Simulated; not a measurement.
# Rb4F4, r2SCAN0: a self-consistent calculation at fixed positions

Program: an electronic-structure code (development build), plane waves with its own PAW datasets. The cell is strained, with displaced atoms. It was generated, and needn't be a real material.

## Input

Lengths are in Å, energies in eV and positions fractional. Keys for the starting density, mixing and convergence are left out.

```yaml
crystal:
  lattice:
    - [-2.956119, 5.971308, 2.929029]
    - [2.859671, -2.963197, 5.716695]
    - [2.69489, 2.843715, 0.022649]
  atoms:
    - { symbol: Rb, position: [0.019946, 0.970682, 0.012065] }
    - { symbol: Rb, position: [0.998444, 0.499556, 0.529573] }
    - { symbol: Rb, position: [0.513938, 0.748194, 0.709797] }
    - { symbol: Rb, position: [0.544885, 0.275108, 0.227674] }
    - { symbol: F, position: [0.237171, 0.381349, 0.848569] }
    - { symbol: F, position: [0.256386, 0.87344, 0.363915] }
    - { symbol: F, position: [0.735508, 0.139559, 0.604973] }
    - { symbol: F, position: [0.730067, 0.647026, 0.154354] }
kpoints:
  mp_grid: { grid: [2, 2, 3], shift: [0, 0, 0] }
magnetization:
  spin_polarized: false
scf:
  occupations: { method: cold, width: 0.0206 }
hamiltonian:
  pseudopotentials: { kind: paw }
  xc: r2scan0
basis:
  ecutwfc: 500
```

## Result

The hybrid ran on the mesh above. Its free energy and density were then corrected to a 3×3×5 mesh, by adding the change that an r2SCAN run showed between the two meshes.

- Free energy: -16358.9941 eV per cell, -2044.8743 eV per atom (its zero depends on the PAW datasets)
- Valence electrons: 64
- k-points at the start of the run: 8
- Spin: not polarised

Electrons near each atom are the smooth valence density's integral over a sphere (radii in Å: Rb 1.40, F 0.96). The spheres may overlap, only waves up to 11 Å⁻¹ are summed, and the values aren't ionic charges.

| Atom | Electrons |
|---|---|
| Rb 1 | 7.47 |
| Rb 2 | 7.47 |
| Rb 3 | 7.50 |
| Rb 4 | 7.49 |
| F 5 | 6.72 |
| F 6 | 6.73 |
| F 7 | 6.74 |
| F 8 | 6.76 |

Long-wave Fourier components of the smooth valence density, as the integral over the cell of the density times exp(-iG·r), in electrons:

| h k l | d, Å | Re | Im |
|---|---|---|---|
| 0 1 0 | 6.921 | -1.35 | 1.88 |
| 1 0 0 | 6.779 | -1.00 | 1.76 |
| 1 -1 0 | 5.368 | -1.05 | -0.79 |
| 1 1 0 | 4.446 | 1.73 | -0.55 |
| 1 0 1 | 3.809 | 3.75 | -0.16 |
| 0 0 1 | 3.711 | -2.36 | -0.48 |
| 0 2 0 | 3.460 | -2.50 | 3.54 |
| 1 -1 1 | 3.431 | 0.10 | -3.47 |
| 2 0 0 | 3.389 | -5.24 | -7.54 |
| 1 -2 0 | 3.345 | -4.58 | -7.10 |
| 0 1 1 | 3.326 | 2.94 | -1.74 |
| 2 -1 0 | 3.296 | 1.09 | -0.81 |
| 1 1 1 | 3.250 | -5.06 | -2.46 |
| 0 1 -1 | 3.218 | -5.38 | 2.14 |

This state isn't known to be the ground state.
